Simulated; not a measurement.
# CsF6Sc, r2SCAN: a self-consistent calculation at fixed positions

Program: an electronic-structure code (development build), plane waves with its own PAW datasets. The cell is a known structure type with other elements put in, at an estimated volume. It was generated, and needn't be a real material.

## Input

Lengths are in Å, energies in eV and positions fractional. Keys for the starting density, mixing and convergence are left out.

```yaml
crystal:
  lattice:
    - [4.021834, 2.322008, 2.782121]
    - [-4.021834, 2.322008, 2.782121]
    - [0.0, -4.644017, 2.782121]
  atoms:
    - { symbol: Cs, position: [0.0, 0.0, 0.0] }
    - { symbol: F, position: [0.208, 0.5809, 0.3068] }
    - { symbol: F, position: [0.3068, 0.208, 0.5809] }
    - { symbol: F, position: [0.5809, 0.3068, 0.208] }
    - { symbol: F, position: [0.792, 0.4191, 0.6932] }
    - { symbol: F, position: [0.6932, 0.792, 0.4191] }
    - { symbol: F, position: [0.4191, 0.6932, 0.792] }
    - { symbol: Sc, position: [0.5, 0.5, 0.5] }
kpoints:
  mp_grid: { grid: [4, 4, 4], shift: [0.5, 0.5, 0.5] }
magnetization:
  spin_polarized: false
scf:
  occupations: { method: cold, width: 0.0129 }
  lower_state_search: "off"
hamiltonian:
  pseudopotentials: { kind: paw }
  xc: r2scan
basis:
  ecutwfc: 500
```

## Result

- Free energy: -12687.8837 eV per cell, -1585.9855 eV per atom (its zero depends on the PAW datasets)
- Energy extrapolated to zero smearing: -12687.8839 eV per cell
- Valence electrons: 62
- k-points at the start of the run: 12
- Spin: not polarised

Electrons near each atom are the smooth valence density's integral over a sphere (radii in Å: Cs 1.40, F 0.96, Sc 1.40). The spheres may overlap, only waves up to 11 Å⁻¹ are summed, and the values aren't ionic charges.

| Atom | Electrons |
|---|---|
| Cs 1 | 6.66 |
| F 2 | 6.62 |
| F 3 | 6.62 |
| F 4 | 6.62 |
| F 5 | 6.62 |
| F 6 | 6.62 |
| F 7 | 6.62 |
| Sc 8 | 10.97 |

Long-wave Fourier components of the smooth valence density, as its integral over the cell times exp(-iG·r), in electrons:

| h k l | d, Å | Re | Im |
|---|---|---|---|
| 0 1 0 | 5.348 | -15.2 | 0.00 |
| 1 0 0 | 5.348 | -15.2 | 0.00 |
| 0 0 1 | 5.348 | -15.2 | 0.00 |
| 0 1 -1 | 4.022 | 11.8 | 0.00 |
| 1 0 -1 | 4.022 | 11.8 | 0.00 |
| 1 -1 0 | 4.022 | 11.8 | 0.00 |
| 1 1 0 | 3.580 | 11.3 | 0.00 |
| 0 1 1 | 3.580 | 11.3 | 0.00 |
| 1 0 1 | 3.580 | 11.3 | 0.00 |
| 1 1 -1 | 3.214 | -8.95 | 0.00 |
| 1 -1 1 | 3.214 | -8.95 | 0.00 |
| 1 -1 -1 | 3.214 | -8.95 | 0.00 |
| 1 1 1 | 2.782 | 22.5 | 0.00 |
| 0 2 0 | 2.674 | -3.14 | 0.00 |

This state isn't known to be the ground state.
